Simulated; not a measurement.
# S4Th2, PBEsol: a self-consistent calculation at fixed positions

Program: an electronic-structure code (development build), plane waves with its own PAW datasets. The cell is a known structure type with other elements put in, at an estimated volume. It was generated, and needn't be a real material.

## Input

Lengths are in Å, energies in eV and positions fractional. Keys for the starting density, mixing and convergence are left out.

```yaml
crystal:
  lattice:
    - [4.05027, 0.0, 0.0]
    - [0.0, 4.05027, 0.0]
    - [0.0, 0.0, 8.275564]
  atoms:
    - { symbol: S, position: [0.0, 0.0, 0.0] }
    - { symbol: S, position: [0.5, 0.5, 0.0] }
    - { symbol: S, position: [0.5, 0.0, 0.63] }
    - { symbol: S, position: [0.0, 0.5, 0.37] }
    - { symbol: Th, position: [0.5, 0.0, 0.27] }
    - { symbol: Th, position: [0.0, 0.5, 0.73] }
kpoints:
  mp_grid: { grid: [5, 5, 2], shift: [0.0, 0.0, 0.5] }
magnetization:
  spin_polarized: false
scf:
  occupations: { method: fermi_dirac }
  lower_state_search: "off"
hamiltonian:
  pseudopotentials: { kind: paw }
  xc: pbesol
basis:
  ecutwfc: 420
```

## Result

- Free energy: -29662.3338 eV per cell, -4943.7223 eV per atom (its zero depends on the PAW datasets)
- Energy extrapolated to zero smearing: -29662.2808 eV per cell
- Valence electrons: 48
- k-points at the start of the run: 6
- Spin: not polarised

Electrons near each atom are the smooth valence density's integral over a sphere (radii in Å: S 1.32, Th 1.40). The spheres may overlap, only waves up to 11 Å⁻¹ are summed, and the values aren't ionic charges.

| Atom | Electrons |
|---|---|
| S 1 | 5.26 |
| S 2 | 5.26 |
| S 3 | 5.37 |
| S 4 | 5.37 |
| Th 5 | 8.48 |
| Th 6 | 8.48 |

Long-wave Fourier components of the smooth valence density, as the integral over the cell of the density times exp(-iG·r), in electrons:

| h k l | d, Å | Re | Im |
|---|---|---|---|
| 0 0 1 | 8.276 | 0.94 | 0.00 |
| 0 0 2 | 4.138 | -4.77 | 0.00 |
| 0 1 1 | 3.638 | 0.00 | -5.46 |
| 0 1 -1 | 3.638 | 0.00 | 5.46 |
| 1 0 1 | 3.638 | 0.00 | 5.46 |
| 1 0 -1 | 3.638 | 0.00 | -5.46 |
| 0 1 2 | 2.894 | 0.00 | -3.22 |
| 0 1 -2 | 2.894 | 0.00 | 3.22 |
| 1 0 2 | 2.894 | 0.00 | 3.22 |
| 1 0 -2 | 2.894 | 0.00 | -3.22 |
| 1 1 0 | 2.864 | -6.92 | 0.00 |
| 1 -1 0 | 2.864 | -6.92 | 0.00 |
| 0 0 3 | 2.759 | 10.2 | 0.00 |
| 1 1 1 | 2.707 | 7.97 | 0.00 |

This state isn't known to be the ground state.
